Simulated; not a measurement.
# F6KAgS2, PBE: a self-consistent calculation at fixed positions

Program: an electronic-structure code (development build), plane waves with its own PAW datasets. The cell is a known structure type with other elements put in, then strained and with its atoms displaced. It was generated, and needn't be a real material.

## Input

Lengths are in Å, energies in eV and positions fractional. Keys for the starting density, mixing and convergence are left out.

```yaml
crystal:
  lattice:
    - [0.030269, 4.143071, 4.176188]
    - [4.179266, 0.008265, 4.198192]
    - [4.165168, 4.150978, 0.022363]
  atoms:
    - { symbol: F, position: [0.756514, 0.237699, 0.227161] }
    - { symbol: F, position: [0.222182, 0.754567, 0.236539] }
    - { symbol: F, position: [0.224278, 0.775513, 0.790704] }
    - { symbol: F, position: [0.771174, 0.235181, 0.76505] }
    - { symbol: F, position: [0.241408, 0.199933, 0.790366] }
    - { symbol: F, position: [0.778577, 0.759651, 0.228879] }
    - { symbol: K, position: [0.496311, 0.478239, 0.514001] }
    - { symbol: Ag, position: [0.955956, 0.052122, 0.013516] }
    - { symbol: S, position: [0.249498, 0.244797, 0.266884] }
    - { symbol: S, position: [0.77654, 0.739279, 0.734905] }
kpoints:
  mp_grid: { grid: [4, 4, 4], shift: [0.0, 0.5, 0.0] }
magnetization:
  spin_polarized: false
scf:
  occupations: { method: fermi_dirac }
  lower_state_search: "off"
hamiltonian:
  pseudopotentials: { kind: paw }
  xc: pbe
basis:
  ecutwfc: 420
```

## Result

- Free energy: -15766.7288 eV per cell, -1576.6729 eV per atom (its zero depends on the PAW datasets)
- Energy extrapolated to zero smearing: -15766.4299 eV per cell
- Valence electrons: 82
- k-points at the start of the run: 32
- Spin: not polarised

Electrons near each atom are the smooth valence density's integral over a sphere (radii in Å: F 0.96, K 1.40, Ag 1.40, S 1.32). The spheres may overlap, only waves up to 11 Å⁻¹ are summed, and the values aren't ionic charges.

| Atom | Electrons |
|---|---|
| F 1 | 6.88 |
| F 2 | 6.61 |
| F 3 | 6.59 |
| F 4 | 6.74 |
| F 5 | 6.71 |
| F 6 | 6.62 |
| K 7 | 8.17 |
| Ag 8 | 19.69 |
| S 9 | 4.65 |
| S 10 | 4.66 |

Long-wave Fourier components of the smooth valence density, as its integral over the cell times exp(-iG·r), in electrons:

| h k l | d, Å | Re | Im |
|---|---|---|---|
| 1 1 1 | 4.825 | 15.3 | -2.57 |
| 0 1 0 | 4.812 | 12.4 | -5.62 |
| 0 0 1 | 4.791 | 13.9 | -0.98 |
| 1 0 0 | 4.779 | 13.5 | 4.00 |
| 1 1 0 | 4.176 | 26.5 | 0.64 |
| 0 1 1 | 4.157 | 25.6 | -3.61 |
| 1 0 1 | 4.143 | 25.9 | 1.37 |
| 1 2 1 | 2.962 | 10.9 | -4.05 |
| 2 1 1 | 2.941 | 11.7 | 1.78 |
| 0 1 -1 | 2.941 | 11.5 | -3.64 |
| 1 1 2 | 2.940 | 12.1 | -3.08 |
| 1 0 -1 | 2.930 | 11.2 | 3.59 |
| 1 -1 0 | 2.929 | 9.12 | 2.76 |
| 2 2 1 | 2.524 | 7.50 | -2.98 |

This state isn't known to be the ground state.
